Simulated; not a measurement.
# Co3ZnN2, r2SCAN with spin-orbit coupling: a self-consistent calculation at fixed positions

Program: an electronic-structure code (development build), plane waves with its own PAW datasets. The cell is a crystal's, with a point defect. It was generated, and needn't be a real material.

## Input

Lengths are in Å, energies in eV and positions fractional. Keys for the starting density, mixing and convergence are left out.

```yaml
crystal:
  lattice:
    - [2.84793, 0.031879, 0.010127]
    - [0.051453, 4.643639, -0.062151]
    - [0.015419, -0.058625, 4.343377]
  atoms:
    - { symbol: Co, position: [0.990621, 0.373918, 0.268663], spin: 3, spin_axis: [0.00355, -0.0135, 0.9999] }
    - { symbol: Co, position: [0.521582, 0.170413, 0.769516], spin: 3, spin_axis: [0.00355, -0.0135, 0.9999] }
    - { symbol: Zn, position: [0.994079, 0.668008, 0.773751] }
    - { symbol: Co, position: [0.51048, 0.822562, 0.249192], spin: 3, spin_axis: [0.00355, -0.0135, 0.9999] }
    - { symbol: "N", position: [0.951757, 0.994624, 0.993938] }
    - { symbol: "N", position: [0.427671, 0.538027, 0.534088] }
kpoints:
  mp_grid: { grid: [6, 4, 4], shift: [0.5, 0.5, 0.0] }
magnetization:
  noncollinear: true
  spin_orbit: true
scf:
  occupations: { method: fermi_dirac, width: 0.0138 }
hamiltonian:
  pseudopotentials: { kind: paw_fr }
  xc: r2scan
basis:
  ecutwfc: 500
```

## Result

- Free energy: -19480.1002 eV per cell, -3246.6834 eV per atom (its zero depends on the PAW datasets)
- Energy extrapolated to zero smearing: -19480.0991 eV per cell
- Valence electrons: 73
- k-points at the start of the run: 96
- Spin: spinor wavefunctions
- Total spin moment of the cell: about (0.0, -0.1, 6.4) μB

Electrons near each atom are the smooth valence density's integral over a sphere (radii in Å: Co 1.39, Zn 1.40, N 1.02). The spheres may overlap, only waves up to 11 Å⁻¹ are summed, and the values aren't ionic charges. The spin moments are the program's own, under a smooth weight round each atom that overlaps its neighbours', so an atom can show some of a neighbour's spin and they needn't add up to the total.

| Atom | Electrons | Spin moment (x, y, z), μB |
|---|---|---|
| Co 1 | 17.07 | 0.01, -0.03, 2.04 |
| Co 2 | 17.25 | 0.01, -0.03, 1.90 |
| Zn 3 | 13.02 | 0.00, 0.00, 0.12 |
| Co 4 | 17.35 | 0.01, -0.03, 1.94 |
| N 5 | 5.25 | 0.00, -0.01, 0.61 |
| N 6 | 5.32 | 0.00, -0.01, 0.59 |

Long-wave Fourier components of the smooth valence density, as its integral over the cell times exp(-iG·r), in electrons:

| h k l | d, Å | Re | Im |
|---|---|---|---|
| 0 1 0 | 4.641 | -1.69 | -0.26 |
| 0 0 1 | 4.342 | 1.70 | -3.69 |
| 0 1 -1 | 3.215 | 1.99 | -4.50 |
| 0 1 1 | 3.129 | 14.0 | 4.80 |
| 1 0 0 | 2.847 | -3.76 | 3.05 |
| 1 1 0 | 2.452 | -15.4 | 0.28 |
| 1 -1 0 | 2.403 | -17.5 | 4.67 |
| 1 0 1 | 2.389 | 3.27 | -1.80 |
| 1 0 -1 | 2.373 | 3.55 | 6.03 |
| 0 2 0 | 2.321 | -11.2 | 2.96 |
| 0 0 2 | 2.171 | -32.0 | 5.95 |
| 1 1 -1 | 2.142 | 31.4 | -2.06 |
| 1 1 1 | 2.128 | -31.7 | 8.37 |
| 1 -1 1 | 2.121 | 29.7 | -0.83 |

This state isn't known to be the ground state.
